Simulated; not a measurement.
# S4Cs2Fe2, r2SCAN: a self-consistent calculation at fixed positions

Program: an electronic-structure code (development build), plane waves with its own PAW datasets. The cell matches entry 1534325 of the Crystallography Open Database, at 1.044 times its volume per atom.

## Input

Lengths are in Å, energies in eV and positions fractional. Keys for the starting density, mixing and convergence are left out.

```yaml
crystal:
  lattice:
    - [0.0, 0.0, 5.498158]
    - [7.232817, 0.0, 0.0]
    - [3.616408, 6.045945, -2.749079]
  atoms:
    - { symbol: S, position: [0.0, 0.244, 0.0] }
    - { symbol: S, position: [0.0, 0.756, 0.0] }
    - { symbol: Cs, position: [0.329, 0.671, 0.658] }
    - { symbol: Cs, position: [0.671, 0.329, 0.342] }
    - { symbol: Fe, position: [0.242, 0.0, 0.0], spin: 4.0 }
    - { symbol: Fe, position: [0.758, 0.0, 0.0], spin: 4.0 }
    - { symbol: S, position: [0.651, 0.849, 0.302] }
    - { symbol: S, position: [0.349, 0.151, 0.698] }
kpoints:
  mp_grid: { grid: [4, 3, 3], shift: [0.5, 0.0, 0.5] }
magnetization:
  spin_polarized: true
scf:
  occupations: { method: methfessel_paxton, width: 0.2431 }
hamiltonian:
  pseudopotentials: { kind: paw }
  xc: r2scan
basis:
  ecutwfc: 500
```

## Result

- Free energy: -23975.5624 eV per cell, -2996.9453 eV per atom (its zero depends on the PAW datasets)
- Energy extrapolated to zero smearing: -23975.5624 eV per cell
- Valence electrons: 74
- k-points at the start of the run: 18 (the crystal's symmetry wasn't imposed)
- Spin: collinear
- Total spin moment of the cell: about 0.0 μB

Electrons near each atom are the smooth valence density's integral over a sphere (radii in Å: S 1.32, Cs 1.40, Fe 1.40). The spheres may overlap, only waves up to 11 Å⁻¹ are summed, and the values aren't ionic charges. The spin moments are the program's own, from other spheres that don't overlap.

| Atom | Electrons | Spin moment, μB |
|---|---|---|
| S 1 | 5.42 | 0.00 |
| S 2 | 5.42 | 0.00 |
| Cs 3 | 6.68 | 0.00 |
| Cs 4 | 6.68 | 0.00 |
| Fe 5 | 15.73 | 3.31 |
| Fe 6 | 15.73 | -3.31 |
| S 7 | 5.37 | 0.00 |
| S 8 | 5.37 | 0.00 |

Long-wave Fourier components of the smooth valence density, as its integral over the cell times exp(-iG·r), in electrons:

| h k l | d, Å | Re | Im |
|---|---|---|---|
| 0 1 0 | 6.207 | 28.9 | 0.00 |
| 0 1 1 | 6.207 | 28.9 | 0.00 |
| 0 0 1 | 6.046 | 28.3 | 0.00 |
| 1 0 0 | 5.005 | -0.30 | 0.00 |
| 1 0 -1 | 5.005 | -0.30 | 0.00 |
| 1 1 0 | 4.377 | 3.51 | 0.00 |
| 1 -1 -1 | 4.377 | 3.51 | 0.00 |
| 0 2 1 | 3.616 | 32.7 | 0.00 |
| 1 1 -1 | 3.546 | -0.65 | 0.00 |
| 1 -1 0 | 3.546 | -0.65 | 0.00 |
| 1 1 1 | 3.546 | -0.65 | 0.00 |
| 1 -1 -2 | 3.546 | -0.65 | 0.00 |
| 0 1 -1 | 3.521 | 26.1 | 0.00 |
| 0 1 2 | 3.521 | 26.1 | 0.00 |

This state isn't known to be the ground state.
